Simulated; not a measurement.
# C4Ta8, r2SCAN: a self-consistent calculation at fixed positions

Program: an electronic-structure code (development build), plane waves with its own PAW datasets. The cell is a known structure type with other elements put in, then strained and with its atoms displaced. It was generated, and needn't be a real material.

## Input

Lengths are in Å, energies in eV and positions fractional. Keys for the starting density, mixing and convergence are left out.

```yaml
crystal:
  lattice:
    - [4.909811, 5.3e-05, -0.00072]
    - [6.8e-05, 6.247471, 0.001107]
    - [-0.000792, 0.000957, 5.401702]
  atoms:
    - { symbol: C, position: [0.000683, 0.37841, 0.254219] }
    - { symbol: C, position: [0.501848, 0.118962, 0.746644] }
    - { symbol: C, position: [0.992877, 0.626985, 0.749464] }
    - { symbol: C, position: [0.52028, 0.883315, 0.262905] }
    - { symbol: Ta, position: [0.262878, 0.140633, 0.072565] }
    - { symbol: Ta, position: [0.251771, 0.367853, 0.589331] }
    - { symbol: Ta, position: [0.738018, 0.377301, 0.93015] }
    - { symbol: Ta, position: [0.749844, 0.125256, 0.428698] }
    - { symbol: Ta, position: [0.766354, 0.872945, 0.924537] }
    - { symbol: Ta, position: [0.744062, 0.617868, 0.41937] }
    - { symbol: Ta, position: [0.268038, 0.623449, 0.069948] }
    - { symbol: Ta, position: [0.244435, 0.882397, 0.593691] }
kpoints:
  mp_grid: { grid: [4, 3, 4], shift: [0.0, 0.5, 0.5] }
magnetization:
  spin_polarized: false
scf:
  occupations: { method: fermi_dirac }
  lower_state_search: "off"
hamiltonian:
  pseudopotentials: { kind: paw }
  xc: r2scan
basis:
  ecutwfc: 500
```

## Result

- Free energy: -80568.3333 eV per cell, -6714.0278 eV per atom (its zero depends on the PAW datasets)
- Energy extrapolated to zero smearing: -80568.2604 eV per cell
- Valence electrons: 120
- k-points at the start of the run: 24
- Spin: not polarised

Electrons near each atom are the smooth valence density's integral over a sphere (radii in Å: C 1.06, Ta 1.40). The spheres may overlap, only waves up to 11 Å⁻¹ are summed, and the values aren't ionic charges.

| Atom | Electrons |
|---|---|
| C 1 | 4.16 |
| C 2 | 4.28 |
| C 3 | 4.19 |
| C 4 | 4.13 |
| Ta 5 | 11.45 |
| Ta 6 | 11.45 |
| Ta 7 | 11.46 |
| Ta 8 | 11.54 |
| Ta 9 | 11.44 |
| Ta 10 | 11.46 |
| Ta 11 | 11.37 |
| Ta 12 | 11.45 |

Long-wave Fourier components of the smooth valence density, as its integral over the cell times exp(-iG·r), in electrons:

| h k l | d, Å | Re | Im |
|---|---|---|---|
| 0 1 0 | 6.247 | -0.53 | -1.63 |
| 0 0 1 | 5.402 | 1.04 | 1.93 |
| 1 0 0 | 4.910 | -1.78 | 0.60 |
| 0 1 1 | 4.087 | -1.90 | 1.77 |
| 0 1 -1 | 4.085 | -0.93 | -0.85 |
| 1 1 0 | 3.860 | -7.86 | 0.99 |
| 1 -1 0 | 3.860 | -5.10 | -1.24 |
| 1 0 -1 | 3.634 | -3.27 | -1.90 |
| 1 0 1 | 3.633 | 1.42 | 0.14 |
| 1 -1 -1 | 3.141 | -6.60 | -0.30 |
| 1 1 -1 | 3.141 | 7.60 | 0.72 |
| 1 1 1 | 3.141 | -6.55 | 2.06 |
| 1 -1 1 | 3.140 | 9.05 | 0.00 |
| 0 2 0 | 3.124 | 0.07 | 0.09 |

This state isn't known to be the ground state.
